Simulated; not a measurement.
# Sb2Rb2Mn2Zr3In, r2SCAN: a self-consistent calculation at fixed positions

Program: an electronic-structure code (development build), plane waves with its own PAW datasets. The cell is a stack of two films. It was generated, and needn't be a real material.

## Input

Lengths are in Å, energies in eV and positions fractional. Keys for the starting density, mixing and convergence are left out.

```yaml
crystal:
  lattice:
    - [4.543466, 0.021214, -0.156167]
    - [0.021214, 4.372504, 0.018379]
    - [-0.466763, 0.054932, 13.963775]
  atoms:
    - { symbol: Sb, position: [0.415523, 0.342449, 0.050684] }
    - { symbol: Sb, position: [0.921333, 0.816331, 0.4732] }
    - { symbol: Rb, position: [0.403095, 0.369969, 0.349627] }
    - { symbol: Rb, position: [0.927724, 0.862322, 0.163799] }
    - { symbol: Mn, position: [0.427002, 0.781202, 0.603602] }
    - { symbol: Mn, position: [0.925406, 0.329309, 0.611889] }
    - { symbol: Zr, position: [0.35655, 0.162955, 0.766532] }
    - { symbol: Zr, position: [0.909614, 0.610599, 0.764636] }
    - { symbol: Zr, position: [0.872392, 0.149062, 0.924217] }
    - { symbol: In, position: [0.428141, 0.645626, 0.909631] }
kpoints:
  mp_grid: { grid: [4, 4, 2], shift: [0.0, 0.0, 0.5] }
magnetization:
  spin_polarized: false
scf:
  occupations: { method: fermi_dirac }
  lower_state_search: "off"
hamiltonian:
  pseudopotentials: { kind: paw }
  xc: r2scan
basis:
  ecutwfc: 500
```

## Result

- Free energy: -45554.5470 eV per cell, -4555.4547 eV per atom (its zero depends on the PAW datasets)
- Energy extrapolated to zero smearing: -45554.3509 eV per cell
- Valence electrons: 127
- k-points at the start of the run: 16
- Spin: not polarised

Electrons near each atom are the smooth valence density's integral over a sphere (radii in Å: Sb 1.40, Rb 1.40, Mn 1.40, Zr 1.40, In 1.40). The spheres may overlap, only waves up to 11 Å⁻¹ are summed, and the values aren't ionic charges.

| Atom | Electrons |
|---|---|
| Sb 1 | 13.43 |
| Sb 2 | 13.10 |
| Rb 3 | 7.48 |
| Rb 4 | 7.50 |
| Mn 5 | 14.00 |
| Mn 6 | 14.19 |
| Zr 7 | 10.04 |
| Zr 8 | 10.15 |
| Zr 9 | 10.02 |
| In 10 | 11.95 |

Long-wave Fourier components of the smooth valence density, as its integral over the cell times exp(-iG·r), in electrons:

| h k l | d, Å | Re | Im |
|---|---|---|---|
| 0 0 1 | 13.939 | -0.92 | 32.3 |
| 0 0 2 | 6.970 | 14.3 | -7.31 |
| 0 0 3 | 4.646 | 2.20 | 6.76 |
| 1 0 0 | 4.535 | -0.61 | -1.42 |
| 1 0 -1 | 4.402 | -15.4 | -7.04 |
| 0 1 0 | 4.372 | -8.68 | 1.53 |
| 1 0 1 | 4.229 | -15.5 | -4.96 |
| 0 1 1 | 4.182 | -4.90 | -19.4 |
| 0 1 -1 | 4.162 | -3.83 | -11.0 |
| 1 0 -2 | 3.925 | -2.67 | 5.99 |
| 0 1 2 | 3.718 | -0.93 | 3.92 |
| 0 1 -2 | 3.689 | 2.24 | 3.60 |
| 1 0 2 | 3.689 | -2.79 | 0.04 |
| 0 0 4 | 3.485 | -11.7 | -3.75 |

This state isn't known to be the ground state.
